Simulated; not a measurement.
# Ir5Y, r2SCAN with spin-orbit coupling: a self-consistent calculation at fixed positions

Program: an electronic-structure code (development build), plane waves with its own PAW datasets. The cell is a known structure type with other elements put in, then strained and with its atoms displaced. It was generated, and needn't be a real material.

## Input

Lengths are in Å, energies in eV and positions fractional. Keys for the starting density, mixing and convergence are left out.

```yaml
crystal:
  lattice:
    - [5.06543, -0.020422, 0.030723]
    - [-2.550401, 4.435757, -0.022825]
    - [0.025174, -0.007062, 4.176684]
  atoms:
    - { symbol: Ir, position: [0.344704, 0.664797, 0.977205], spin: 1, spin_axis: [0.00603, -0.00169, 0.99998] }
    - { symbol: Ir, position: [0.656825, 0.325862, 0.925276], spin: 1, spin_axis: [0.00603, -0.00169, 0.99998] }
    - { symbol: "Y", position: [0.032435, 0.036427, 0.037793] }
    - { symbol: Ir, position: [0.515798, 0.976086, 0.481521], spin: 1, spin_axis: [0.00603, -0.00169, 0.99998] }
    - { symbol: Ir, position: [0.493037, 0.51542, 0.518597], spin: 1, spin_axis: [0.00603, -0.00169, 0.99998] }
    - { symbol: Ir, position: [0.049549, 0.506466, 0.465822], spin: 1, spin_axis: [0.00603, -0.00169, 0.99998] }
kpoints:
  mp_grid: { grid: [4, 4, 4], shift: [0.0, 0.5, 0.0] }
magnetization:
  noncollinear: true
  spin_orbit: true
scf:
  occupations: { method: gaussian, width: 0.1066 }
hamiltonian:
  pseudopotentials: { kind: paw_fr }
  xc: r2scan
basis:
  ecutwfc: 500
```

## Result

- Free energy: -63472.5659 eV per cell, -10578.7610 eV per atom (its zero depends on the PAW datasets)
- Energy extrapolated to zero smearing: -63472.5541 eV per cell
- Valence electrons: 96
- k-points at the start of the run: 64
- Spin: spinor wavefunctions, with every site's spin moment under 0.01 μB

Electrons near each atom are the smooth valence density's integral over a sphere (radii in Å: Ir 1.40, Y 1.40). The spheres may overlap, only waves up to 11 Å⁻¹ are summed, and the values aren't ionic charges.

| Atom | Electrons |
|---|---|
| Ir 1 | 16.83 |
| Ir 2 | 16.50 |
| Y 3 | 9.02 |
| Ir 4 | 16.80 |
| Ir 5 | 17.07 |
| Ir 6 | 16.85 |

Long-wave Fourier components of the smooth valence density, as its integral over the cell times exp(-iG·r), in electrons:

| h k l | d, Å | Re | Im |
|---|---|---|---|
| 0 1 0 | 4.425 | -18.6 | 1.67 |
| 1 -1 0 | 4.411 | -16.9 | 9.19 |
| 1 0 0 | 4.381 | -20.8 | -4.74 |
| 0 0 1 | 4.176 | -6.69 | 3.18 |
| 1 -1 1 | 3.051 | 9.30 | -5.01 |
| 0 1 -1 | 3.042 | 2.96 | 0.77 |
| 1 0 1 | 3.036 | 1.64 | -6.03 |
| 0 1 1 | 3.032 | 8.35 | -7.77 |
| 1 -1 -1 | 3.015 | 2.31 | -5.44 |
| 1 0 -1 | 3.010 | 8.32 | 7.26 |
| 1 -2 0 | 2.558 | 12.9 | -0.62 |
| 1 1 0 | 2.541 | 12.3 | 0.69 |
| 2 -1 0 | 2.533 | 13.0 | -1.12 |
| 0 2 0 | 2.213 | 15.6 | -1.69 |

This state isn't known to be the ground state.
